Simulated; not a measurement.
# Si4Ta4Rh3, PBE: a self-consistent calculation at fixed positions

Program: an electronic-structure code (development build), plane waves with its own PAW datasets. The cell is a crystal's, with a point defect. It was generated, and needn't be a real material.

## Input

Lengths are in Å, energies in eV and positions fractional. Keys for the starting density, mixing and convergence are left out.

```yaml
crystal:
  lattice:
    - [6.503913, 0.015387, -0.02759]
    - [0.009057, 3.802119, -0.020542]
    - [-0.031629, -0.040009, 7.364003]
  atoms:
    - { symbol: Si, position: [0.791752, 0.253549, 0.628498] }
    - { symbol: Si, position: [0.722974, 0.77449, 0.126826] }
    - { symbol: Si, position: [0.263553, 0.228943, 0.878855] }
    - { symbol: Si, position: [0.218816, 0.768833, 0.368037] }
    - { symbol: Ta, position: [0.026462, 0.239291, 0.179366] }
    - { symbol: Ta, position: [0.481817, 0.770988, 0.667471] }
    - { symbol: Ta, position: [0.525775, 0.250614, 0.32533] }
    - { symbol: Ta, position: [0.973946, 0.764307, 0.827742] }
    - { symbol: Rh, position: [0.367024, 0.7176, 0.060086] }
    - { symbol: Rh, position: [0.637645, 0.237476, 0.92941] }
    - { symbol: Rh, position: [0.841994, 0.724047, 0.433106] }
kpoints:
  mp_grid: { grid: [3, 5, 3], shift: [0.0, 0.0, 0.5] }
magnetization:
  spin_polarized: false
scf:
  occupations: { method: fermi_dirac, width: 0.0689 }
  lower_state_search: "off"
hamiltonian:
  pseudopotentials: { kind: paw }
  xc: pbe
basis:
  ecutwfc: 420
```

## Result

- Free energy: -61486.9497 eV per cell, -5589.7227 eV per atom (its zero depends on the PAW datasets)
- Energy extrapolated to zero smearing: -61486.9002 eV per cell
- Valence electrons: 119
- k-points at the start of the run: 23
- Spin: not polarised

Electrons near each atom are the smooth valence density's integral over a sphere (radii in Å: Si 1.40, Ta 1.40, Rh 1.40). The spheres may overlap, only waves up to 11 Å⁻¹ are summed, and the values aren't ionic charges.

| Atom | Electrons |
|---|---|
| Si 1 | 3.86 |
| Si 2 | 4.07 |
| Si 3 | 3.83 |
| Si 4 | 3.61 |
| Ta 5 | 11.07 |
| Ta 6 | 11.00 |
| Ta 7 | 11.06 |
| Ta 8 | 11.07 |
| Rh 9 | 16.65 |
| Rh 10 | 16.62 |
| Rh 11 | 16.62 |

Long-wave Fourier components of the smooth valence density, as its integral over the cell times exp(-iG·r), in electrons:

| h k l | d, Å | Re | Im |
|---|---|---|---|
| 0 0 1 | 7.364 | 13.9 | -6.04 |
| 1 0 0 | 6.504 | -11.2 | 13.5 |
| 1 0 -1 | 4.895 | -3.23 | -7.66 |
| 1 0 1 | 4.854 | -11.7 | -14.3 |
| 0 1 0 | 3.802 | -0.48 | 12.0 |
| 0 0 2 | 3.682 | 6.73 | 10.4 |
| 0 1 -1 | 3.393 | 8.66 | -13.3 |
| 0 1 1 | 3.363 | -7.27 | -7.40 |
| 1 1 0 | 3.289 | 7.20 | 6.45 |
| 1 -1 0 | 3.276 | -6.91 | -5.25 |
| 2 0 0 | 3.252 | 14.6 | 9.72 |
| 1 0 -2 | 3.216 | 11.2 | 0.52 |
| 1 0 2 | 3.192 | -24.5 | 10.2 |
| 1 1 -1 | 3.018 | 24.0 | -4.35 |

This state isn't known to be the ground state.
